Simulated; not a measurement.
# YbIn, r2SCAN with spin-orbit coupling: a self-consistent calculation at fixed positions

Program: an electronic-structure code (development build), plane waves with its own PAW datasets. The cell matches entry 1538827 of the Crystallography Open Database, at 1.041 times its volume per atom.

## Input

Lengths are in Å, energies in eV and positions fractional. Keys for the starting density, mixing and convergence are left out.

```yaml
crystal:
  lattice:
    - [3.859296, 0.0, 0.0]
    - [0.0, 3.859296, 0.0]
    - [0.0, 0.0, 3.859296]
  atoms:
    - { symbol: Yb, position: [0.5, 0.5, 0.5] }
    - { symbol: In, position: [0.0, 0.0, 0.0] }
kpoints:
  mp_grid: { grid: [5, 5, 5], shift: [0.0, 0.0, 0.0] }
magnetization:
  noncollinear: true
  spin_orbit: true
scf:
  occupations: { method: gaussian, width: 0.2939 }
hamiltonian:
  pseudopotentials: { kind: paw_fr }
  xc: r2scan
basis:
  ecutwfc: 500
```

## Result

- Free energy: -19385.3017 eV per cell, -9692.6508 eV per atom (its zero depends on the PAW datasets)
- Energy extrapolated to zero smearing: -19385.2185 eV per cell
- Valence electrons: 37
- k-points at the start of the run: 10
- Spin: spinor wavefunctions, with every site's spin moment under 0.01 μB

Electrons near each atom are the smooth valence density's integral over a sphere (radii in Å: Yb 1.40, In 1.40). The spheres may overlap, only waves up to 11 Å⁻¹ are summed, and the values aren't ionic charges.

| Atom | Electrons |
|---|---|
| Yb 1 | 21.94 |
| In 2 | 11.47 |

Long-wave Fourier components of the smooth valence density, as its integral over the cell times exp(-iG·r), in electrons:

| h k l | d, Å | Re | Im |
|---|---|---|---|
| 0 0 1 | 3.859 | -9.40 | 0.00 |
| 0 1 0 | 3.859 | -9.40 | 0.00 |
| 1 0 0 | 3.859 | -9.40 | 0.00 |
| 0 1 1 | 2.729 | 22.3 | 0.00 |
| 0 1 -1 | 2.729 | 22.3 | 0.00 |
| 1 0 1 | 2.729 | 22.3 | 0.00 |
| 1 0 -1 | 2.729 | 22.3 | 0.00 |
| 1 1 0 | 2.729 | 22.3 | 0.00 |
| 1 -1 0 | 2.729 | 22.3 | 0.00 |
| 1 1 1 | 2.228 | -7.91 | 0.00 |
| 1 1 -1 | 2.228 | -7.91 | 0.00 |
| 1 -1 1 | 2.228 | -7.91 | 0.00 |
| 1 -1 -1 | 2.228 | -7.91 | 0.00 |
| 0 0 2 | 1.930 | 16.0 | 0.00 |

This state isn't known to be the ground state.
